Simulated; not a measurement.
# Re4Ti4, r2SCAN: a self-consistent calculation at fixed positions

Program: an electronic-structure code (development build), plane waves with its own PAW datasets. The cell is strained, with displaced atoms. It was generated, and needn't be a real material.

## Input

Lengths are in Å, energies in eV and positions fractional. Keys for the starting density, mixing and convergence are left out.

```yaml
crystal:
  lattice:
    - [3.071764, 0.00185, -3.042498]
    - [0.014222, 6.162022, 0.010523]
    - [3.063668, 0.012372, 3.034402]
  atoms:
    - { symbol: Re, position: [0.952836, 0.025374, 0.017258] }
    - { symbol: Re, position: [0.960133, 0.513974, 0.011308] }
    - { symbol: Re, position: [0.468368, 0.009898, 0.47529] }
    - { symbol: Re, position: [0.465789, 0.498183, 0.526409] }
    - { symbol: Ti, position: [0.996787, 0.262073, 0.507013] }
    - { symbol: Ti, position: [0.977035, 0.734171, 0.569422] }
    - { symbol: Ti, position: [0.477625, 0.250381, 0.039593] }
    - { symbol: Ti, position: [0.47378, 0.760007, 0.013902] }
kpoints:
  mp_grid: { grid: [4, 3, 4], shift: [0.5, 0.0, 0.5] }
magnetization:
  spin_polarized: false
scf:
  occupations: { method: fermi_dirac }
  lower_state_search: "off"
hamiltonian:
  pseudopotentials: { kind: paw }
  xc: r2scan
basis:
  ecutwfc: 500
```

## Result

- Free energy: -53542.7419 eV per cell, -6692.8427 eV per atom (its zero depends on the PAW datasets)
- Energy extrapolated to zero smearing: -53542.6312 eV per cell
- Valence electrons: 108
- k-points at the start of the run: 24
- Spin: not polarised

Electrons near each atom are the smooth valence density's integral over a sphere (radii in Å: Re 1.40, Ti 1.40). The spheres may overlap, only waves up to 11 Å⁻¹ are summed, and the values aren't ionic charges.

| Atom | Electrons |
|---|---|
| Re 1 | 13.94 |
| Re 2 | 14.02 |
| Re 3 | 13.95 |
| Re 4 | 13.97 |
| Ti 5 | 11.59 |
| Ti 6 | 11.56 |
| Ti 7 | 11.67 |
| Ti 8 | 11.46 |

Long-wave Fourier components of the smooth valence density, as its integral over the cell times exp(-iG·r), in electrons:

| h k l | d, Å | Re | Im |
|---|---|---|---|
| 0 1 0 | 6.162 | -1.35 | -1.92 |
| 1 0 0 | 4.323 | -0.23 | 0.14 |
| 0 0 1 | 4.312 | 0.76 | -0.65 |
| 0 1 1 | 3.542 | -2.88 | -2.89 |
| 1 1 0 | 3.540 | -2.90 | 0.36 |
| 1 -1 0 | 3.538 | -1.43 | 0.34 |
| 0 1 -1 | 3.523 | 6.39 | 4.90 |
| 0 2 0 | 3.081 | 3.76 | -4.45 |
| 1 0 1 | 3.068 | 3.61 | 9.12 |
| 1 0 -1 | 3.038 | 4.28 | 0.24 |
| 1 1 1 | 2.751 | -0.06 | 1.30 |
| 1 -1 1 | 2.741 | 0.45 | 2.75 |
| 1 -1 -1 | 2.729 | -1.80 | -1.43 |
| 1 1 -1 | 2.721 | 3.58 | -1.75 |

This state isn't known to be the ground state.
